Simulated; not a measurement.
# P4Mg2Si2, revPBE0: a self-consistent calculation at fixed positions

Program: an electronic-structure code (development build), plane waves with its own PAW datasets. The cell matches entry 1539501 of the Crystallography Open Database, at 1.005 times its volume per atom.

## Input

Lengths are in Å, energies in eV and positions fractional. Keys for the starting density, mixing and convergence are left out.

```yaml
crystal:
  lattice:
    - [0.0, 5.73061, 0.0]
    - [5.73061, 0.0, 0.0]
    - [2.865305, 2.865305, -5.055978]
  atoms:
    - { symbol: P, position: [0.375, 0.395, 0.75] }
    - { symbol: P, position: [0.605, 0.125, 0.25] }
    - { symbol: P, position: [0.875, 0.855, 0.75] }
    - { symbol: P, position: [0.145, 0.625, 0.25] }
    - { symbol: Mg, position: [0.5, 0.5, 0.0] }
    - { symbol: Mg, position: [0.25, 0.75, 0.5] }
    - { symbol: Si, position: [0.0, 0.0, 0.0] }
    - { symbol: Si, position: [0.75, 0.25, 0.5] }
kpoints:
  mp_grid: { grid: [2, 2, 2], shift: [0, 0, 0] }
magnetization:
  spin_polarized: false
scf:
  occupations: { method: cold, width: 0.1577 }
hamiltonian:
  pseudopotentials: { kind: paw }
  xc: revpbe0
basis:
  ecutwfc: 420
```

## Result

The hybrid ran on the mesh above. Its free energy and density were then corrected to a 4×4×4 mesh, by adding the change that a revPBE run showed between the two meshes.

- Free energy: -8160.8645 eV per cell, -1020.1081 eV per atom (its zero depends on the PAW datasets)
- Valence electrons: 48
- k-points at the start of the run: 4
- Spin: not polarised

Electrons near each atom are the smooth valence density's integral over a sphere (radii in Å: P 1.39, Mg 1.40, Si 1.40). The spheres may overlap, only waves up to 11 Å⁻¹ are summed, and the values aren't ionic charges.

| Atom | Electrons |
|---|---|
| P 1 | 4.63 |
| P 2 | 4.63 |
| P 3 | 4.63 |
| P 4 | 4.63 |
| Mg 5 | 9.58 |
| Mg 6 | 9.58 |
| Si 7 | 3.11 |
| Si 8 | 3.11 |

Long-wave Fourier components of the smooth valence density, as its integral over the cell times exp(-iG·r), in electrons:

| h k l | d, Å | Re | Im |
|---|---|---|---|
| 0 1 0 | 4.986 | -6.76 | 6.76 |
| 0 1 1 | 4.986 | -6.76 | -6.76 |
| 1 0 0 | 4.986 | -6.76 | -6.76 |
| 1 0 1 | 4.986 | -6.76 | 6.76 |
| 1 1 0 | 3.162 | 16.9 | 8.16 |
| 1 1 2 | 3.162 | 16.9 | -8.16 |
| 1 -1 1 | 3.162 | 16.9 | 8.16 |
| 1 -1 -1 | 3.162 | 16.9 | -8.16 |
| 0 1 2 | 2.905 | -5.96 | 5.96 |
| 0 1 -1 | 2.905 | -5.96 | -5.96 |
| 1 0 2 | 2.905 | -5.96 | -5.96 |
| 1 0 -1 | 2.905 | -5.96 | 5.96 |
| 0 2 1 | 2.865 | 9.15 | 0.00 |
| 2 0 1 | 2.865 | 9.15 | 0.00 |

This state isn't known to be the ground state.
